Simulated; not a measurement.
# Tm4S2O4, PBE +U: a self-consistent calculation at fixed positions

Program: an electronic-structure code (development build), plane waves with its own PAW datasets. The cell is a slab in vacuum. It was generated, and needn't be a real material.

## Input

Lengths are in Å, energies in eV and positions fractional. Keys for the starting density, mixing and convergence are left out.

```yaml
crystal:
  lattice:
    - [3.667451, 0.0, 0.0]
    - [-0.656402, -6.528025, 0.0]
    - [0.0, 0.0, 19.001721]
  atoms:
    - { symbol: Tm, position: [0.766851, 0.286306, 0.024162], spin: 2.0 }
    - { symbol: Tm, position: [0.22695, 0.239437, 0.200722], spin: 2.0 }
    - { symbol: Tm, position: [0.723493, 0.675019, 0.143136], spin: 2.0 }
    - { symbol: Tm, position: [0.228438, 0.639693, 0.31118], spin: 2.0 }
    - { symbol: S, position: [0.255258, 0.981359, 0.088912] }
    - { symbol: S, position: [0.711323, 0.949165, 0.254013] }
    - { symbol: O, position: [0.760238, 0.644512, 0.030034] }
    - { symbol: O, position: [0.228055, 0.576026, 0.200973] }
    - { symbol: O, position: [0.763336, 0.349537, 0.14552] }
    - { symbol: O, position: [0.18438, 0.275971, 0.311591] }
kpoints:
  mp_grid: { grid: [5, 3, 1], shift: [0.5, 0.0, 0.0] }
magnetization:
  spin_polarized: true
scf:
  occupations: { method: fermi_dirac }
hamiltonian:
  pseudopotentials: { kind: paw }
  xc: pbe
  hubbard:
    projectors: all-electron-ortho-atomic
    sites: [{ species: Tm, l: f, u: 7.36, j: 0.48 }]
basis:
  ecutwfc: 420
```

## Result

- Free energy: -55726.7170 eV per cell, -5572.6717 eV per atom (its zero depends on the PAW datasets)
- Energy extrapolated to zero smearing: -55726.6059 eV per cell
- Valence electrons: 128
- k-points at the start of the run: 8
- Spin: collinear
- Total spin moment of the cell: about 7.5 μB

Electrons near each atom are the smooth valence density's integral over a sphere (radii in Å: Tm 1.40, S 1.32, O 0.95). The spheres may overlap, only waves up to 11 Å⁻¹ are summed, and the values aren't ionic charges. The spin moments are the program's own, from other spheres that don't overlap.

| Atom | Electrons | Spin moment, μB |
|---|---|---|
| Tm 1 | 20.79 | 1.42 |
| Tm 2 | 21.02 | 1.96 |
| Tm 3 | 21.00 | 1.96 |
| Tm 4 | 20.77 | 1.80 |
| S 5 | 5.28 | 0.06 |
| S 6 | 5.31 | 0.00 |
| O 7 | 5.50 | 0.12 |
| O 8 | 5.78 | 0.00 |
| O 9 | 5.75 | 0.01 |
| O 10 | 5.52 | 0.02 |

Long-wave Fourier components of the smooth valence density, as its integral over the cell times exp(-iG·r), in electrons:

| h k l | d, Å | Re | Im |
|---|---|---|---|
| 0 0 1 | 19.002 | 48.9 | -90.1 |
| 0 0 2 | 9.501 | -25.7 | -37.3 |
| 0 1 0 | 6.528 | -28.6 | -7.41 |
| 0 0 3 | 6.334 | 2.51 | 3.15 |
| 0 1 1 | 6.174 | -5.34 | 5.31 |
| 0 1 -1 | 6.174 | -10.1 | -35.0 |
| 0 1 2 | 5.380 | -1.84 | -7.81 |
| 0 1 -2 | 5.380 | 13.1 | -14.4 |
| 0 0 4 | 4.750 | 8.46 | -9.16 |
| 0 1 3 | 4.546 | -0.74 | -1.68 |
| 0 1 -3 | 4.546 | -9.35 | -3.43 |
| 0 1 4 | 3.841 | 14.9 | -19.9 |
| 0 1 -4 | 3.841 | -7.40 | -30.0 |
| 0 0 5 | 3.800 | 8.85 | 8.26 |

This state isn't known to be the ground state. An open f shell has many self-consistent states, and a run often ends in a higher one.
